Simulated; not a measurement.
# K2Br6Os, a composed functional: a self-consistent calculation at fixed positions

Program: an electronic-structure code (development build), plane waves with its own PAW datasets. The cell is a crystal's, with a point defect. It was generated, and needn't be a real material.

## Input

Lengths are in Å, energies in eV and positions fractional. Keys for the starting density, mixing and convergence are left out.

```yaml
crystal:
  lattice:
    - [-0.006908, 5.182025, 5.198392]
    - [5.208929, -0.007813, 5.199297]
    - [5.223518, 5.19752, -0.022402]
  atoms:
    - { symbol: K, position: [0.231255, 0.257959, 0.2364] }
    - { symbol: K, position: [0.758816, 0.766672, 0.748342] }
    - { symbol: Br, position: [0.01482, 0.991318, 0.971144] }
    - { symbol: Br, position: [0.734769, 0.256007, 0.213068] }
    - { symbol: Br, position: [0.286587, 0.768376, 0.223639] }
    - { symbol: Br, position: [0.250298, 0.77757, 0.748302] }
    - { symbol: Br, position: [0.734269, 0.247922, 0.78621] }
    - { symbol: Os, position: [0.244328, 0.235036, 0.759882] }
    - { symbol: Br, position: [0.752544, 0.781398, 0.244902] }
kpoints:
  mp_grid: { grid: [2, 2, 2], shift: [0, 0, 0] }
magnetization:
  spin_polarized: false
scf:
  occupations: { method: gaussian, width: 0.1085 }
hamiltonian:
  pseudopotentials: { kind: paw }
  xc: { preset: r2scan0, exx: 0.365 }
basis:
  ecutwfc: 500
```

## Result

The hybrid ran on the mesh above. Its free energy and density were then corrected to a 3×3×3 mesh, by adding the change that an r2SCAN run showed between the two meshes.

- Free energy: -31224.9175 eV per cell, -3469.4353 eV per atom (its zero depends on the PAW datasets)
- Valence electrons: 76
- k-points at the start of the run: 8
- Spin: not polarised

Electrons near each atom are the smooth valence density's integral over a sphere (radii in Å: K 1.40, Br 1.40, Os 1.40). The spheres may overlap, only waves up to 11 Å⁻¹ are summed, and the values aren't ionic charges.

| Atom | Electrons |
|---|---|
| K 1 | 7.79 |
| K 2 | 7.79 |
| Br 3 | 6.25 |
| Br 4 | 6.07 |
| Br 5 | 6.02 |
| Br 6 | 6.14 |
| Br 7 | 6.06 |
| Os 8 | 14.41 |
| Br 9 | 6.19 |

Long-wave Fourier components of the smooth valence density, as its integral over the cell times exp(-iG·r), in electrons:

| h k l | d, Å | Re | Im |
|---|---|---|---|
| 0 0 1 | 6.034 | 10.4 | 8.72 |
| 0 1 0 | 6.011 | 9.67 | -7.93 |
| 1 0 0 | 6.010 | 4.82 | -8.21 |
| 1 1 1 | 5.999 | 7.20 | -7.31 |
| 0 1 1 | 5.220 | 9.09 | 0.10 |
| 1 1 0 | 5.210 | -6.84 | -2.09 |
| 1 0 1 | 5.194 | 9.01 | 1.83 |
| 1 0 -1 | 3.695 | -0.21 | -1.96 |
| 0 1 -1 | 3.687 | 0.57 | -4.48 |
| 1 1 2 | 3.684 | 14.9 | 1.18 |
| 1 2 1 | 3.680 | 0.70 | -1.86 |
| 1 -1 0 | 3.679 | 14.3 | -0.28 |
| 2 1 1 | 3.670 | 0.12 | 2.46 |
| 0 1 2 | 3.152 | 1.59 | 7.00 |

This state isn't known to be the ground state.
